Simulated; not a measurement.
# Ga10Pd2, r2SCAN: a self-consistent calculation at fixed positions

Program: an electronic-structure code (development build), plane waves with its own PAW datasets. The cell is a slab in vacuum. It was generated, and needn't be a real material.

## Input

Lengths are in Å, energies in eV and positions fractional. Keys for the starting density, mixing and convergence are left out.

```yaml
crystal:
  lattice:
    - [6.273497, 0.0, 0.0]
    - [0.091382, -6.247282, 0.0]
    - [0.0, 0.0, 20.68092052]
  atoms:
    - { symbol: Ga, position: [0.409186, 0.449208, 0.58605737] }
    - { symbol: Ga, position: [0.92349, 0.948646, 0.58899315] }
    - { symbol: Pd, position: [0.409424, 0.448541, 0.46812182] }
    - { symbol: Pd, position: [0.918701, 0.943679, 0.46727837] }
    - { symbol: Ga, position: [0.581684, 0.085669, 0.51427135] }
    - { symbol: Ga, position: [0.778047, 0.585479, 0.52112573] }
    - { symbol: Ga, position: [0.262091, 0.784865, 0.51398176] }
    - { symbol: Ga, position: [0.076104, 0.29314, 0.5197423] }
    - { symbol: Ga, position: [0.580788, 0.774318, 0.41146658] }
    - { symbol: Ga, position: [0.778518, 0.297098, 0.41519694] }
    - { symbol: Ga, position: [0.279117, 0.100035, 0.41335197] }
    - { symbol: Ga, position: [0.070886, 0.581649, 0.41100685] }
kpoints:
  mp_grid: { grid: [3, 3, 1], shift: [0.0, 0.0, 0.0] }
magnetization:
  spin_polarized: false
scf:
  occupations: { method: fermi_dirac }
  lower_state_search: "off"
hamiltonian:
  pseudopotentials: { kind: paw }
  xc: r2scan
efield:
  axis: 3
  dipole_correction: true
basis:
  ecutwfc: 500
```

## Result

- Free energy: -51872.3543 eV per cell, -4322.6962 eV per atom (its zero depends on the PAW datasets)
- Energy extrapolated to zero smearing: -51872.2889 eV per cell
- Valence electrons: 166
- k-points at the start of the run: 5
- Spin: not polarised

Electrons near each atom are the smooth valence density's integral over a sphere (radii in Å: Ga 1.40, Pd 1.40). The spheres may overlap, only waves up to 11 Å⁻¹ are summed, and the values aren't ionic charges.

| Atom | Electrons |
|---|---|
| Ga 1 | 11.88 |
| Ga 2 | 11.81 |
| Pd 3 | 17.69 |
| Pd 4 | 17.65 |
| Ga 5 | 12.01 |
| Ga 6 | 11.96 |
| Ga 7 | 12.06 |
| Ga 8 | 12.06 |
| Ga 9 | 11.87 |
| Ga 10 | 11.94 |
| Ga 11 | 11.87 |
| Ga 12 | 11.93 |

Long-wave Fourier components of the smooth valence density, as the integral over the cell of the density times exp(-iG·r), in electrons:

| h k l | d, Å | Re | Im |
|---|---|---|---|
| 0 0 1 | 20.681 | -152 | -15.0 |
| 0 0 2 | 10.341 | 115 | 25.1 |
| 0 0 3 | 6.894 | -66.7 | -27.4 |
| 1 0 0 | 6.273 | 2.70 | -0.84 |
| 0 1 0 | 6.247 | -3.14 | -0.13 |
| 1 0 1 | 6.003 | -2.23 | 1.47 |
| 1 0 -1 | 6.003 | -2.50 | 0.15 |
| 0 1 1 | 5.980 | 2.87 | 1.06 |
| 0 1 -1 | 5.980 | 2.70 | -0.57 |
| 1 0 2 | 5.363 | 1.28 | -1.86 |
| 1 0 -2 | 5.363 | 1.75 | 0.37 |
| 0 1 2 | 5.347 | -1.86 | -1.52 |
| 0 1 -2 | 5.347 | -1.75 | 0.58 |
| 0 0 4 | 5.170 | 22.5 | 21.9 |

This state isn't known to be the ground state.
